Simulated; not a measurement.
# I2NC5H3, r2SCAN: a self-consistent calculation at fixed positions

Program: an electronic-structure code (development build), plane waves with its own PAW datasets. The cell is strained, with displaced atoms. It was generated, and needn't be a real material.

## Input

Lengths are in Å, energies in eV and positions fractional. Keys for the starting density, mixing and convergence are left out.

```yaml
crystal:
  lattice:
    - [-3.453384, 0.091723, 3.176272]
    - [3.416038, -0.046545, 3.135261]
    - [-0.191521, 8.376113, 3.217785]
  atoms:
    - { symbol: I, position: [0.004925, 0.019682, 0.664061] }
    - { symbol: I, position: [0.661387, 0.680272, 0.343486] }
    - { symbol: "N", position: [0.779547, 0.797822, 0.985792] }
    - { symbol: C, position: [0.733053, 0.731301, 0.880017] }
    - { symbol: C, position: [0.587699, 0.635493, 0.125312] }
    - { symbol: C, position: [0.511921, 0.541326, 0.862108] }
    - { symbol: C, position: [0.393775, 0.372174, 0.145611] }
    - { symbol: H, position: [0.490518, 0.478512, 0.733835] }
    - { symbol: H, position: [0.26011, 0.253826, 0.243068] }
    - { symbol: C, position: [0.31116, 0.348314, 0.003971] }
    - { symbol: H, position: [0.16911, 0.192037, 0.998755] }
kpoints:
  mp_grid: { grid: [4, 4, 2], shift: [0.5, 0.0, 0.0] }
magnetization:
  spin_polarized: false
scf:
  occupations: { method: gaussian, width: 0.2327 }
  lower_state_search: "off"
hamiltonian:
  pseudopotentials: { kind: paw }
  xc: r2scan
basis:
  ecutwfc: 500
```

## Result

- Free energy: -16742.0018 eV per cell, -1522.0002 eV per atom (its zero depends on the PAW datasets)
- Energy extrapolated to zero smearing: -16742.0018 eV per cell
- Valence electrons: 62
- k-points at the start of the run: 16
- Spin: not polarised

Electrons near each atom are the smooth valence density's integral over a sphere (radii in Å: I 1.40, N 1.02, C 1.06, H 0.66). The spheres may overlap, only waves up to 11 Å⁻¹ are summed, and the values aren't ionic charges.

| Atom | Electrons |
|---|---|
| I 1 | 15.20 |
| I 2 | 15.13 |
| N 3 | 5.94 |
| C 4 | 5.41 |
| C 5 | 4.60 |
| C 6 | 4.55 |
| C 7 | 4.75 |
| H 8 | 0.67 |
| H 9 | 1.08 |
| C 10 | 4.68 |
| H 11 | 1.05 |

Long-wave Fourier components of the smooth valence density, as its integral over the cell times exp(-iG·r), in electrons:

| h k l | d, Å | Re | Im |
|---|---|---|---|
| 0 0 1 | 8.348 | 2.42 | 0.55 |
| 1 0 1 | 4.545 | -2.57 | 14.5 |
| 0 1 0 | 4.472 | -1.03 | 13.8 |
| 1 0 0 | 4.456 | -3.00 | 13.2 |
| 0 1 1 | 4.433 | -1.39 | 13.6 |
| 0 0 2 | 4.174 | -5.78 | 0.92 |
| 1 0 2 | 3.648 | -14.8 | -16.2 |
| 0 1 -1 | 3.585 | -14.1 | -15.8 |
| 0 1 2 | 3.525 | -16.8 | -14.8 |
| 1 0 -1 | 3.513 | -12.2 | -18.0 |
| 1 -1 0 | 3.432 | 40.6 | 4.26 |
| 1 -1 1 | 3.221 | 1.93 | 0.90 |
| 1 1 1 | 3.155 | -11.6 | 22.3 |
| 1 -1 -1 | 3.130 | 1.70 | -0.02 |

This state isn't known to be the ground state.
